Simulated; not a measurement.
# Hg2Lu2, r2SCAN: a self-consistent calculation at fixed positions

Program: an electronic-structure code (development build), plane waves with its own PAW datasets. The cell is a known structure type with other elements put in, at an estimated volume, with no exact symmetry. It was generated, and needn't be a real material.

## Input

Lengths are in Å, energies in eV and positions fractional. Keys for the starting density, mixing and convergence are left out.

```yaml
crystal:
  lattice:
    - [7.14473087, 0.08370347, -0.09836891]
    - [0.04185224, 3.51549903, -0.02800911]
    - [-0.04918496, -0.02800911, 3.56477333]
  atoms:
    - { symbol: Hg, position: [0.003432, 0.98721, 0.973227] }
    - { symbol: Hg, position: [0.499451, 0.998622, 0.991504] }
    - { symbol: Lu, position: [0.27744, 0.449178, 0.546658] }
    - { symbol: Lu, position: [0.756315, 0.484792, 0.49641] }
kpoints:
  mp_grid: { grid: [3, 5, 5], shift: [0.5, 0.5, 0.5] }
magnetization:
  spin_polarized: false
scf:
  occupations: { method: fermi_dirac }
  lower_state_search: "off"
hamiltonian:
  pseudopotentials: { kind: paw }
  xc: r2scan
basis:
  ecutwfc: 500
```

## Result

- Free energy: -57144.8107 eV per cell, -14286.2027 eV per atom (its zero depends on the PAW datasets)
- Energy extrapolated to zero smearing: -57144.7716 eV per cell
- Valence electrons: 90
- k-points at the start of the run: 38
- Spin: not polarised

Electrons near each atom are the smooth valence density's integral over a sphere (radii in Å: Hg 1.40, Lu 1.40). The spheres may overlap, only waves up to 11 Å⁻¹ are summed, and the values aren't ionic charges.

| Atom | Electrons |
|---|---|
| Hg 1 | 18.79 |
| Hg 2 | 18.90 |
| Lu 3 | 22.89 |
| Lu 4 | 22.84 |

Long-wave Fourier components of the smooth valence density, as its integral over the cell times exp(-iG·r), in electrons:

| h k l | d, Å | Re | Im |
|---|---|---|---|
| 1 0 0 | 7.141 | -3.02 | -0.14 |
| 2 0 0 | 3.571 | -7.89 | 7.36 |
| 0 0 1 | 3.563 | -8.48 | 8.18 |
| 0 1 0 | 3.514 | -8.08 | -6.40 |
| 1 0 -1 | 3.224 | -3.48 | -1.93 |
| 1 1 0 | 3.183 | -1.62 | 0.46 |
| 1 0 1 | 3.154 | 7.52 | -0.71 |
| 1 -1 0 | 3.125 | 5.87 | -3.18 |
| 2 0 -1 | 2.557 | 52.0 | -5.11 |
| 2 1 0 | 2.534 | 51.9 | 0.42 |
| 0 1 -1 | 2.522 | 48.8 | 8.50 |
| 2 0 1 | 2.489 | 47.9 | -7.94 |
| 0 1 1 | 2.483 | 50.5 | 5.37 |
| 2 -1 0 | 2.476 | 47.3 | -13.2 |

This state isn't known to be the ground state.
